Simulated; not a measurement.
# Se4Nb4F4, a composed functional: a self-consistent calculation at fixed positions

Program: an electronic-structure code (development build), plane waves with its own PAW datasets. The cell is a known structure type with other elements put in, at an estimated volume. It was generated, and needn't be a real material.

## Input

Lengths are in Å, energies in eV and positions fractional. Keys for the starting density, mixing and convergence are left out.

```yaml
crystal:
  lattice:
    - [9.279297, 0.0, 0.0]
    - [0.0, 5.910965, 0.0]
    - [0.0, 0.0, 3.819566]
  atoms:
    - { symbol: Se, position: [0.4216, 0.2332, 0.25] }
    - { symbol: Se, position: [0.5784, 0.7668, 0.75] }
    - { symbol: Se, position: [0.9216, 0.2668, 0.25] }
    - { symbol: Se, position: [0.0784, 0.7332, 0.75] }
    - { symbol: Nb, position: [0.1647, 0.0328, 0.25] }
    - { symbol: Nb, position: [0.8353, 0.9672, 0.75] }
    - { symbol: Nb, position: [0.6647, 0.4672, 0.25] }
    - { symbol: Nb, position: [0.3353, 0.5328, 0.75] }
    - { symbol: F, position: [0.469, 0.096, 0.75] }
    - { symbol: F, position: [0.531, 0.904, 0.25] }
    - { symbol: F, position: [0.969, 0.404, 0.75] }
    - { symbol: F, position: [0.031, 0.596, 0.25] }
kpoints:
  mp_grid: { grid: [2, 3, 5], shift: [0.5, 0.0, 0.0] }
magnetization:
  spin_polarized: false
scf:
  occupations: { method: cold, width: 0.2023 }
  lower_state_search: "off"
hamiltonian:
  pseudopotentials: { kind: paw }
  xc: { exchange: slater, correlation: lda }
basis:
  ecutwfc: 420
```

## Result

- Free energy: -42467.4428 eV per cell, -3538.9536 eV per atom (its zero depends on the PAW datasets)
- Energy extrapolated to zero smearing: -42467.4680 eV per cell
- Valence electrons: 144
- k-points at the start of the run: 6
- Spin: not polarised

Electrons near each atom are the smooth valence density's integral over a sphere (radii in Å: Se 1.40, Nb 1.40, F 0.96). The spheres may overlap, only waves up to 11 Å⁻¹ are summed, and the values aren't ionic charges.

| Atom | Electrons |
|---|---|
| Se 1 | 15.27 |
| Se 2 | 15.27 |
| Se 3 | 15.27 |
| Se 4 | 15.27 |
| Nb 5 | 11.09 |
| Nb 6 | 11.09 |
| Nb 7 | 11.09 |
| Nb 8 | 11.09 |
| F 9 | 6.73 |
| F 10 | 6.73 |
| F 11 | 6.73 |
| F 12 | 6.73 |

Long-wave Fourier components of the smooth valence density, as its integral over the cell times exp(-iG·r), in electrons:

| h k l | d, Å | Re | Im |
|---|---|---|---|
| 1 1 0 | 4.985 | -5.75 | 0.00 |
| 1 -1 0 | 4.985 | -5.75 | 0.00 |
| 2 0 0 | 4.640 | 34.5 | 0.00 |
| 2 1 0 | 3.650 | 39.3 | 0.00 |
| 2 -1 0 | 3.650 | -39.3 | 0.00 |
| 0 1 1 | 3.208 | -38.1 | 0.00 |
| 0 1 -1 | 3.208 | 38.1 | 0.00 |
| 1 1 1 | 3.032 | -21.5 | 0.00 |
| 1 1 -1 | 3.032 | 21.5 | 0.00 |
| 1 -1 1 | 3.032 | -21.5 | 0.00 |
| 1 -1 -1 | 3.032 | 21.5 | 0.00 |
| 0 2 0 | 2.955 | -10.0 | 0.00 |
| 2 0 1 | 2.949 | 4.38 | 0.00 |
| 2 0 -1 | 2.949 | -4.38 | 0.00 |

This state isn't known to be the ground state.
